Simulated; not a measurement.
# Dy4Ag3, PBE: a self-consistent calculation at fixed positions

Program: an electronic-structure code (development build), plane waves with its own PAW datasets. The cell is a crystal's, with a point defect. It was generated, and needn't be a real material.

## Input

Lengths are in Å, energies in eV and positions fractional. Keys for the starting density, mixing and convergence are left out.

```yaml
crystal:
  lattice:
    - [3.550855, 0.002433, -3.552268]
    - [0.007046, 7.096345, 0.002181]
    - [3.549414, 0.004613, 3.550827]
  atoms:
    - { symbol: Dy, position: [0.016261, 0.279985, 0.559846] }
    - { symbol: Dy, position: [0.962682, 0.721129, 0.51527] }
    - { symbol: Dy, position: [0.514034, 0.243599, 0.046209] }
    - { symbol: Dy, position: [0.536471, 0.78908, 0.007191] }
    - { symbol: Ag, position: [0.011223, 0.004175, 0.996226] }
    - { symbol: Ag, position: [0.466881, 0.010926, 0.481765] }
    - { symbol: Ag, position: [0.508177, 0.519768, 0.423476] }
kpoints:
  mp_grid: { grid: [4, 3, 4], shift: [0.5, 0.5, 0.5] }
magnetization:
  spin_polarized: false
scf:
  occupations: { method: fermi_dirac }
  lower_state_search: "off"
hamiltonian:
  pseudopotentials: { kind: paw }
  xc: pbe
basis:
  ecutwfc: 420
```

## Result

- Free energy: -65179.3677 eV per cell, -9311.3382 eV per atom (its zero depends on the PAW datasets)
- Energy extrapolated to zero smearing: -65177.8388 eV per cell
- Valence electrons: 137
- k-points at the start of the run: 24
- Spin: not polarised

Electrons near each atom are the smooth valence density's integral over a sphere (radii in Å: Dy 1.40, Ag 1.40). The spheres may overlap, only waves up to 11 Å⁻¹ are summed, and the values aren't ionic charges.

| Atom | Electrons |
|---|---|
| Dy 1 | 17.93 |
| Dy 2 | 17.96 |
| Dy 3 | 18.00 |
| Dy 4 | 18.00 |
| Ag 5 | 18.19 |
| Ag 6 | 18.18 |
| Ag 7 | 18.26 |

Long-wave Fourier components of the smooth valence density, as its integral over the cell times exp(-iG·r), in electrons:

| h k l | d, Å | Re | Im |
|---|---|---|---|
| 0 1 0 | 7.096 | 16.1 | 0.01 |
| 1 0 0 | 5.023 | -16.0 | 3.71 |
| 0 0 1 | 5.021 | -13.8 | -6.89 |
| 0 1 1 | 4.102 | 24.2 | 2.14 |
| 1 1 0 | 4.102 | -1.79 | -5.18 |
| 1 -1 0 | 4.098 | 12.9 | -3.61 |
| 0 1 -1 | 4.095 | 21.9 | -5.80 |
| 1 0 -1 | 3.551 | -14.4 | -15.8 |
| 1 0 1 | 3.550 | -12.9 | 23.2 |
| 0 2 0 | 3.548 | -11.0 | -0.46 |
| 1 1 1 | 3.178 | 23.3 | -2.67 |
| 1 -1 -1 | 3.177 | 19.2 | 7.81 |
| 1 1 -1 | 3.175 | 12.4 | 9.19 |
| 1 -1 1 | 3.172 | 5.87 | -0.41 |

This state isn't known to be the ground state.
